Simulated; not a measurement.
# Mn2Sb2, a composed functional: a self-consistent calculation at fixed positions

Program: an electronic-structure code (development build), plane waves with its own PAW datasets. The cell matches entry 9008900 of the Crystallography Open Database, at 0.980 times its volume per atom.

## Input

Lengths are in Å, energies in eV and positions fractional. Keys for the starting density, mixing and convergence are left out.

```yaml
crystal:
  lattice:
    - [4.09283453, 0.0, 0.0]
    - [-2.04641727, 3.54449405, 0.0]
    - [0.0, 0.0, 5.74586285]
  atoms:
    - { symbol: Mn, position: [0.0, 0.0, 0.0] }
    - { symbol: Mn, position: [0.0, 0.0, 0.5] }
    - { symbol: Sb, position: [0.33333, 0.66667, 0.25] }
    - { symbol: Sb, position: [0.66666, 0.33333, 0.75] }
kpoints:
  mp_grid: { grid: [5, 5, 3], shift: [0.0, 0.0, 0.0] }
magnetization:
  spin_polarized: false
scf:
  occupations: { method: fermi_dirac, width: 0.1322 }
  lower_state_search: "off"
hamiltonian:
  pseudopotentials: { kind: paw }
  xc: { exchange: rpbe, correlation: pbe }
basis:
  ecutwfc: 420
```

## Result

- Free energy: -20791.8587 eV per cell, -5197.9647 eV per atom (its zero depends on the PAW datasets)
- Energy extrapolated to zero smearing: -20791.5909 eV per cell
- Valence electrons: 60
- k-points at the start of the run: 10
- Spin: not polarised

Electrons near each atom are the smooth valence density's integral over a sphere (radii in Å: Mn 1.40, Sb 1.40). The spheres may overlap, only waves up to 11 Å⁻¹ are summed, and the values aren't ionic charges.

| Atom | Electrons |
|---|---|
| Mn 1 | 14.37 |
| Mn 2 | 14.37 |
| Sb 3 | 13.12 |
| Sb 4 | 13.12 |

Long-wave Fourier components of the smooth valence density, as its integral over the cell times exp(-iG·r), in electrons:

| h k l | d, Å | Re | Im |
|---|---|---|---|
| 0 1 0 | 3.545 | 12.8 | 0.00 |
| 1 -1 0 | 3.545 | 12.8 | 0.00 |
| 1 0 0 | 3.545 | 12.8 | 0.00 |
| 0 1 1 | 3.017 | 15.4 | 0.00 |
| 0 1 -1 | 3.017 | -15.4 | 0.00 |
| 1 0 1 | 3.017 | -15.4 | 0.00 |
| 1 0 -1 | 3.017 | 15.4 | 0.00 |
| 1 -1 1 | 3.017 | 15.4 | 0.00 |
| 1 -1 -1 | 3.017 | -15.4 | 0.00 |
| 0 0 2 | 2.873 | 3.11 | 0.00 |
| 0 1 2 | 2.232 | 23.2 | 0.00 |
| 0 1 -2 | 2.232 | 23.2 | 0.00 |
| 1 -1 2 | 2.232 | 23.2 | 0.00 |
| 1 -1 -2 | 2.232 | 23.2 | 0.00 |

This state isn't known to be the ground state.
